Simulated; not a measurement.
# ThNi2, PBE with spin-orbit coupling: a self-consistent calculation at fixed positions

Program: an electronic-structure code (development build), plane waves with its own PAW datasets. The cell is a known structure type with other elements put in, at an estimated volume. It was generated, and needn't be a real material.

## Input

Lengths are in Å, energies in eV and positions fractional. Keys for the starting density, mixing and convergence are left out.

```yaml
crystal:
  lattice:
    - [4.01153025, 0.0, 0.0]
    - [-2.00576512, 3.47409026, 0.0]
    - [0.0, 0.0, 3.98287623]
  atoms:
    - { symbol: Th, position: [0.0, 0.0, 0.0] }
    - { symbol: Ni, position: [0.3333, 0.6667, 0.5], spin: 2, spin_axis: [0.0, 0.0, 1.0] }
    - { symbol: Ni, position: [0.6666, 0.3333, 0.5], spin: 2, spin_axis: [0.0, 0.0, 1.0] }
kpoints:
  mp_grid: { grid: [5, 5, 5], shift: [0.0, 0.0, 0.0] }
magnetization:
  noncollinear: true
  spin_orbit: true
scf:
  occupations: { method: fermi_dirac }
hamiltonian:
  pseudopotentials: { kind: paw_fr }
  xc: pbe
basis:
  ecutwfc: 420
```

## Result

- Free energy: -24988.3425 eV per cell, -8329.4475 eV per atom (its zero depends on the PAW datasets)
- Energy extrapolated to zero smearing: -24988.2762 eV per cell
- Valence electrons: 48
- k-points at the start of the run: 45
- Spin: spinor wavefunctions, with every site's spin moment under 0.01 μB

Electrons near each atom are the smooth valence density's integral over a sphere (radii in Å: Th 1.40, Ni 1.38). The spheres may overlap, only waves up to 11 Å⁻¹ are summed, and the values aren't ionic charges.

| Atom | Electrons |
|---|---|
| Th 1 | 8.51 |
| Ni 2 | 17.83 |
| Ni 3 | 17.83 |

Long-wave Fourier components of the smooth valence density, as its integral over the cell times exp(-iG·r), in electrons:

| h k l | d, Å | Re | Im |
|---|---|---|---|
| 0 0 1 | 3.983 | -24.4 | 0.00 |
| 0 1 0 | 3.474 | -9.55 | 0.00 |
| 1 0 0 | 3.474 | -9.56 | 0.00 |
| 1 -1 0 | 3.474 | -9.56 | 0.00 |
| 0 1 1 | 2.618 | 15.4 | 0.00 |
| 0 1 -1 | 2.618 | 15.4 | 0.00 |
| 1 0 1 | 2.618 | 15.4 | 0.00 |
| 1 0 -1 | 2.618 | 15.4 | 0.00 |
| 1 -1 1 | 2.618 | 15.4 | 0.00 |
| 1 -1 -1 | 2.618 | 15.4 | 0.00 |
| 1 1 0 | 2.006 | 22.0 | 0.01 |
| 1 -2 0 | 2.006 | 22.0 | 0.01 |
| 2 -1 0 | 2.006 | 22.0 | 0.01 |
| 0 0 2 | 1.991 | 21.7 | 0.00 |

This state isn't known to be the ground state.
